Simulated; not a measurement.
# S8La4Cd2, a composed functional: a self-consistent calculation at fixed positions

Program: an electronic-structure code (development build), plane waves with its own PAW datasets. The cell is a known structure type with other elements put in, at an estimated volume, with no exact symmetry. It was generated, and needn't be a real material.

## Input

Lengths are in Å, energies in eV and positions fractional. Keys for the starting density, mixing and convergence are left out.

```yaml
crystal:
  lattice:
    - [0.19413711, 5.82442371, 5.99424591]
    - [6.30772625, 0.1450311, 6.04335292]
    - [6.14415314, 5.70995659, 0.30860422]
  atoms:
    - { symbol: S, position: [0.365281, 0.382111, 0.378716] }
    - { symbol: S, position: [0.369671, 0.884992, 0.876918] }
    - { symbol: S, position: [0.368494, 0.379636, 0.884098] }
    - { symbol: S, position: [0.857085, 0.388276, 0.869065] }
    - { symbol: S, position: [0.859937, 0.396326, 0.380757] }
    - { symbol: S, position: [0.860733, 0.880096, 0.866294] }
    - { symbol: S, position: [0.407529, 0.877126, 0.354207] }
    - { symbol: S, position: [0.86616, 0.867644, 0.392194] }
    - { symbol: La, position: [0.627927, 0.603397, 0.664221] }
    - { symbol: La, position: [0.1044, 0.626794, 0.625713] }
    - { symbol: La, position: [0.639967, 0.610298, 0.136571] }
    - { symbol: La, position: [0.609172, 0.138535, 0.620854] }
    - { symbol: Cd, position: [0.010689, 0.995388, 0.006952] }
    - { symbol: Cd, position: [0.246874, 0.248471, 0.261195] }
kpoints:
  mp_grid: { grid: [3, 3, 3], shift: [0.0, 0.0, 0.5] }
magnetization:
  spin_polarized: false
scf:
  occupations: { method: fermi_dirac }
  lower_state_search: "off"
hamiltonian:
  pseudopotentials: { kind: paw }
  xc: { exchange: r2scan, correlation: pbesol }
basis:
  ecutwfc: 500
```

## Result

- Free energy: -48948.3377 eV per cell, -3496.3098 eV per atom (its zero depends on the PAW datasets)
- Energy extrapolated to zero smearing: -48948.3376 eV per cell
- Valence electrons: 132
- k-points at the start of the run: 14
- Spin: not polarised

Electrons near each atom are the smooth valence density's integral over a sphere (radii in Å: S 1.32, La 1.40, Cd 1.40). The spheres may overlap, only waves up to 11 Å⁻¹ are summed, and the values aren't ionic charges.

| Atom | Electrons |
|---|---|
| S 1 | 5.41 |
| S 2 | 5.42 |
| S 3 | 5.41 |
| S 4 | 5.54 |
| S 5 | 5.44 |
| S 6 | 5.36 |
| S 7 | 5.32 |
| S 8 | 5.45 |
| La 9 | 8.21 |
| La 10 | 8.11 |
| La 11 | 8.15 |
| La 12 | 8.11 |
| Cd 13 | 18.58 |
| Cd 14 | 18.62 |

Long-wave Fourier components of the smooth valence density, as its integral over the cell times exp(-iG·r), in electrons:

| h k l | d, Å | Re | Im |
|---|---|---|---|
| 1 1 1 | 7.045 | 8.31 | 3.70 |
| 0 1 0 | 6.807 | 3.72 | -6.40 |
| 1 0 0 | 6.758 | 5.60 | -4.91 |
| 0 0 1 | 6.572 | 5.70 | -5.92 |
| 0 1 1 | 6.120 | 0.41 | 0.81 |
| 1 1 0 | 5.852 | -2.42 | -1.13 |
| 1 0 1 | 5.690 | -2.09 | -1.00 |
| 1 2 1 | 4.361 | 31.9 | -1.46 |
| 1 1 2 | 4.174 | 31.8 | 0.77 |
| 2 1 1 | 4.174 | 31.4 | -4.85 |
| 1 -1 0 | 4.161 | 31.8 | -5.59 |
| 1 0 -1 | 4.110 | 31.1 | -0.18 |
| 0 1 -1 | 3.992 | 30.8 | 3.54 |
| 1 2 2 | 3.732 | 20.0 | -26.0 |

This state isn't known to be the ground state.
